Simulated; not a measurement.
# BiRbF6, r2SCAN: a self-consistent calculation at fixed positions

Program: an electronic-structure code (development build), plane waves with its own PAW datasets. The cell is strained, with displaced atoms. It was generated, and needn't be a real material.

## Input

Lengths are in Å, energies in eV and positions fractional. Keys for the starting density, mixing and convergence are left out.

```yaml
crystal:
  lattice:
    - [3.930859, 2.151701, 2.625153]
    - [-3.996874, 2.205225, 2.676641]
    - [0.013346, -4.37145, 2.663185]
  atoms:
    - { symbol: Bi, position: [0.006507, 0.998561, 0.006855] }
    - { symbol: Rb, position: [0.480823, 0.519479, 0.524766] }
    - { symbol: F, position: [0.712627, 0.792377, 0.103943] }
    - { symbol: F, position: [0.093682, 0.696086, 0.769006] }
    - { symbol: F, position: [0.824268, 0.101651, 0.73138] }
    - { symbol: F, position: [0.290126, 0.205821, 0.889776] }
    - { symbol: F, position: [0.865209, 0.268613, 0.221067] }
    - { symbol: F, position: [0.230021, 0.893479, 0.263351] }
kpoints:
  mp_grid: { grid: [4, 4, 4], shift: [0.0, 0.0, 0.0] }
magnetization:
  spin_polarized: false
scf:
  occupations: { method: tetrahedron }
  lower_state_search: "off"
hamiltonian:
  pseudopotentials: { kind: paw }
  xc: r2scan
basis:
  ecutwfc: 500
```

## Result

- Free energy: -20547.6893 eV per cell, -2568.4612 eV per atom (its zero depends on the PAW datasets)
- Valence electrons: 66
- k-points at the start of the run: 36
- Spin: not polarised

Electrons near each atom are the smooth valence density's integral over a sphere (radii in Å: Bi 1.40, Rb 1.40, F 0.96). The spheres may overlap, only waves up to 11 Å⁻¹ are summed, and the values aren't ionic charges.

| Atom | Electrons |
|---|---|
| Bi 1 | 14.19 |
| Rb 2 | 7.45 |
| F 3 | 6.80 |
| F 4 | 6.74 |
| F 5 | 6.86 |
| F 6 | 6.80 |
| F 7 | 6.75 |
| F 8 | 6.81 |

Long-wave Fourier components of the smooth valence density, as its integral over the cell times exp(-iG·r), in electrons:

| h k l | d, Å | Re | Im |
|---|---|---|---|
| 0 1 0 | 5.206 | 15.6 | 0.77 |
| 1 0 0 | 5.112 | 15.1 | -0.57 |
| 0 0 1 | 5.068 | 15.6 | 0.80 |
| 1 -1 0 | 3.963 | 11.4 | 1.29 |
| 0 1 -1 | 3.847 | 13.1 | 1.65 |
| 1 0 -1 | 3.802 | 9.32 | -0.99 |
| 0 1 1 | 3.449 | 17.5 | -2.88 |
| 1 0 1 | 3.425 | 15.9 | 2.36 |
| 1 1 0 | 3.397 | 16.5 | -0.39 |
| 1 -1 1 | 3.126 | 9.89 | 0.88 |
| 1 -1 -1 | 3.119 | 10.9 | -3.98 |
| 1 1 -1 | 3.025 | 10.4 | 0.86 |
| 1 1 1 | 2.655 | -19.1 | -1.35 |
| 0 2 0 | 2.603 | -4.88 | -2.74 |

This state isn't known to be the ground state.
